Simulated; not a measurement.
# Tl2O4ClEu, PBE: a self-consistent calculation at fixed positions

Program: an electronic-structure code (development build), plane waves with its own PAW datasets. The cell is a known structure type with other elements put in, then strained and with its atoms displaced. It was generated, and needn't be a real material.

## Input

Lengths are in Å, energies in eV and positions fractional. Keys for the starting density, mixing and convergence are left out.

```yaml
crystal:
  lattice:
    - [3.785438, -0.00117, -0.000607]
    - [-0.00117, 3.786087, 0.001284]
    - [-0.001396, 0.002955, 8.713394]
  atoms:
    - { symbol: Tl, position: [0.517151, 0.52979, 0.71941] }
    - { symbol: Tl, position: [0.5053, 0.480977, 0.267743] }
    - { symbol: O, position: [0.494672, 0.965119, 0.846344] }
    - { symbol: O, position: [0.993254, 0.490995, 0.859436] }
    - { symbol: O, position: [0.510207, 0.009808, 0.166343] }
    - { symbol: O, position: [0.008561, 0.477684, 0.15633] }
    - { symbol: Cl, position: [0.970197, 0.996948, 0.487182] }
    - { symbol: Eu, position: [0.005864, 0.982963, 0.006807] }
kpoints:
  mp_grid: { grid: [5, 5, 2], shift: [0.0, 0.0, 0.0] }
magnetization:
  spin_polarized: false
scf:
  occupations: { method: fermi_dirac }
  lower_state_search: "off"
hamiltonian:
  pseudopotentials: { kind: paw }
  xc: pbe
basis:
  ecutwfc: 420
```

## Result

- Free energy: -34996.9442 eV per cell, -4374.6180 eV per atom (its zero depends on the PAW datasets)
- Energy extrapolated to zero smearing: -34996.6225 eV per cell
- Valence electrons: 74
- k-points at the start of the run: 26
- Spin: not polarised

Electrons near each atom are the smooth valence density's integral over a sphere (radii in Å: Tl 1.40, O 0.95, Cl 1.28, Eu 1.40). The spheres may overlap, only waves up to 11 Å⁻¹ are summed, and the values aren't ionic charges.

| Atom | Electrons |
|---|---|
| Tl 1 | 11.38 |
| Tl 2 | 11.53 |
| O 3 | 5.68 |
| O 4 | 5.65 |
| O 5 | 5.73 |
| O 6 | 5.72 |
| Cl 7 | 6.12 |
| Eu 8 | 14.94 |

Long-wave Fourier components of the smooth valence density, as its integral over the cell times exp(-iG·r), in electrons:

| h k l | d, Å | Re | Im |
|---|---|---|---|
| 0 0 1 | 8.713 | 18.7 | -1.90 |
| 0 0 2 | 4.357 | -7.76 | -1.00 |
| 0 1 0 | 3.786 | -0.69 | 1.66 |
| 1 0 0 | 3.785 | -0.76 | 1.71 |
| 0 1 1 | 3.473 | 4.54 | 0.11 |
| 1 0 -1 | 3.472 | 10.2 | -0.56 |
| 0 1 -1 | 3.472 | 12.1 | 1.49 |
| 1 0 1 | 3.471 | 9.19 | -2.10 |
| 0 0 3 | 2.905 | -5.09 | 1.04 |
| 0 1 2 | 2.859 | 22.7 | 1.42 |
| 1 0 -2 | 2.858 | 25.8 | -1.30 |
| 1 0 2 | 2.857 | 25.9 | 0.06 |
| 0 1 -2 | 2.857 | 24.2 | 0.13 |
| 1 -1 0 | 2.678 | 6.87 | 0.46 |

This state isn't known to be the ground state.
